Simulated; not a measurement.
# S2Cu, r2SCAN: a self-consistent calculation at fixed positions

Program: an electronic-structure code (development build), plane waves with its own PAW datasets. The cell is a known structure type with other elements put in, at an estimated volume. It was generated, and needn't be a real material.

## Input

Lengths are in Å, energies in eV and positions fractional. Keys for the starting density, mixing and convergence are left out.

```yaml
crystal:
  lattice:
    - [1.64401974, 2.84752254, 0.0]
    - [-1.64401974, 2.84752254, 0.0]
    - [0.0, 0.0, 4.91012668]
  atoms:
    - { symbol: S, position: [0.6667, 0.6666, 0.2729] }
    - { symbol: S, position: [0.3333, 0.3334, 0.7271] }
    - { symbol: Cu, position: [0.0, 0.0, 0.0] }
kpoints:
  mp_grid: { grid: [6, 6, 4], shift: [0.0, 0.0, 0.0] }
magnetization:
  spin_polarized: false
scf:
  occupations: { method: cold, width: 0.027 }
  lower_state_search: "off"
hamiltonian:
  pseudopotentials: { kind: paw }
  xc: r2scan
basis:
  ecutwfc: 500
```

## Result

- Free energy: -8442.2757 eV per cell, -2814.0919 eV per atom (its zero depends on the PAW datasets)
- Energy extrapolated to zero smearing: -8442.2756 eV per cell
- Valence electrons: 31
- k-points at the start of the run: 47
- Spin: not polarised

Electrons near each atom are the smooth valence density's integral over a sphere (radii in Å: S 1.32, Cu 1.40). The spheres may overlap, only waves up to 11 Å⁻¹ are summed, and the values aren't ionic charges.

| Atom | Electrons |
|---|---|
| S 1 | 5.24 |
| S 2 | 5.24 |
| Cu 3 | 19.04 |

Long-wave Fourier components of the smooth valence density, as the integral over the cell of the density times exp(-iG·r), in electrons:

| h k l | d, Å | Re | Im |
|---|---|---|---|
| 0 0 1 | 4.910 | 15.7 | 0.00 |
| 0 1 0 | 2.848 | 11.8 | 0.00 |
| 1 0 0 | 2.848 | 11.8 | 0.00 |
| 1 1 0 | 2.848 | 11.8 | 0.00 |
| 0 1 1 | 2.463 | 16.2 | 0.00 |
| 0 1 -1 | 2.463 | 10.4 | 0.00 |
| 1 0 1 | 2.463 | 16.2 | 0.00 |
| 1 0 -1 | 2.463 | 10.4 | 0.00 |
| 1 1 1 | 2.463 | 10.4 | 0.00 |
| 1 1 -1 | 2.463 | 16.2 | 0.00 |
| 0 0 2 | 2.455 | 9.81 | 0.00 |
| 0 1 2 | 1.859 | 10.9 | 0.00 |
| 0 1 -2 | 1.859 | 11.4 | 0.00 |
| 1 0 2 | 1.859 | 10.9 | 0.00 |

This state isn't known to be the ground state.
